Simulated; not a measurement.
# Se2Yb2, PBE +U: a self-consistent calculation at fixed positions

Program: an electronic-structure code (development build), plane waves with its own PAW datasets. The cell matches entry 1527370 of the Crystallography Open Database, at 1.009 times its volume per atom.

## Input

Lengths are in Å, energies in eV and positions fractional. Keys for the starting density, mixing and convergence are left out.

```yaml
crystal:
  lattice:
    - [2.83805776, 2.83805776, 5.67611553]
    - [-2.83805776, 2.83805776, 0.0]
    - [2.83805776, 2.83805776, 0.0]
  atoms:
    - { symbol: Se, position: [0.0, 0.5, 0.5] }
    - { symbol: Se, position: [0.5, 0.0, 0.5] }
    - { symbol: Yb, position: [0.0, 0.0, 0.0] }
    - { symbol: Yb, position: [0.5, 0.5, 0.0] }
kpoints:
  mp_grid: { grid: [3, 5, 6], shift: [0.0, 0.0, 0.0] }
magnetization:
  spin_polarized: true
scf:
  occupations: { method: fermi_dirac }
hamiltonian:
  pseudopotentials: { kind: paw }
  xc: pbe
  hubbard:
    projectors: all-electron-ortho-atomic
    sites: [{ species: Yb, l: f, u_eff: 6.0 }]
basis:
  ecutwfc: 420
```

## Result

- Free energy: -38534.9134 eV per cell, -9633.7284 eV per atom (its zero depends on the PAW datasets)
- Energy extrapolated to zero smearing: -38534.9113 eV per cell
- Valence electrons: 80
- k-points at the start of the run: 46 (the crystal's symmetry wasn't imposed)
- Spin: collinear, with every site's spin moment under 0.01 μB

Electrons near each atom are the smooth valence density's integral over a sphere (radii in Å: Se 1.40, Yb 1.40). The spheres may overlap, only waves up to 11 Å⁻¹ are summed, and the values aren't ionic charges.

| Atom | Electrons |
|---|---|
| Se 1 | 15.21 |
| Se 2 | 15.21 |
| Yb 3 | 22.23 |
| Yb 4 | 22.23 |

Long-wave Fourier components of the smooth valence density, as its integral over the cell times exp(-iG·r), in electrons:

| h k l | d, Å | Re | Im |
|---|---|---|---|
| 0 0 1 | 3.277 | 11.6 | 0.00 |
| 1 1 0 | 3.277 | 11.6 | 0.00 |
| 1 -1 0 | 3.277 | 11.6 | 0.00 |
| 2 0 1 | 3.277 | 11.6 | 0.00 |
| 2 0 0 | 2.838 | 53.1 | 0.00 |
| 1 1 1 | 2.838 | 53.1 | 0.00 |
| 1 -1 1 | 2.838 | 53.1 | 0.00 |
| 3 1 1 | 2.007 | 39.6 | 0.00 |
| 3 -1 1 | 2.007 | 39.6 | 0.00 |
| 1 1 -1 | 2.007 | 39.6 | 0.00 |
| 1 -1 -1 | 2.007 | 39.6 | 0.00 |
| 0 2 0 | 2.007 | 39.6 | 0.00 |
| 2 0 2 | 2.007 | 39.6 | 0.00 |
| 2 0 -1 | 1.711 | 6.78 | 0.00 |

This state isn't known to be the ground state.
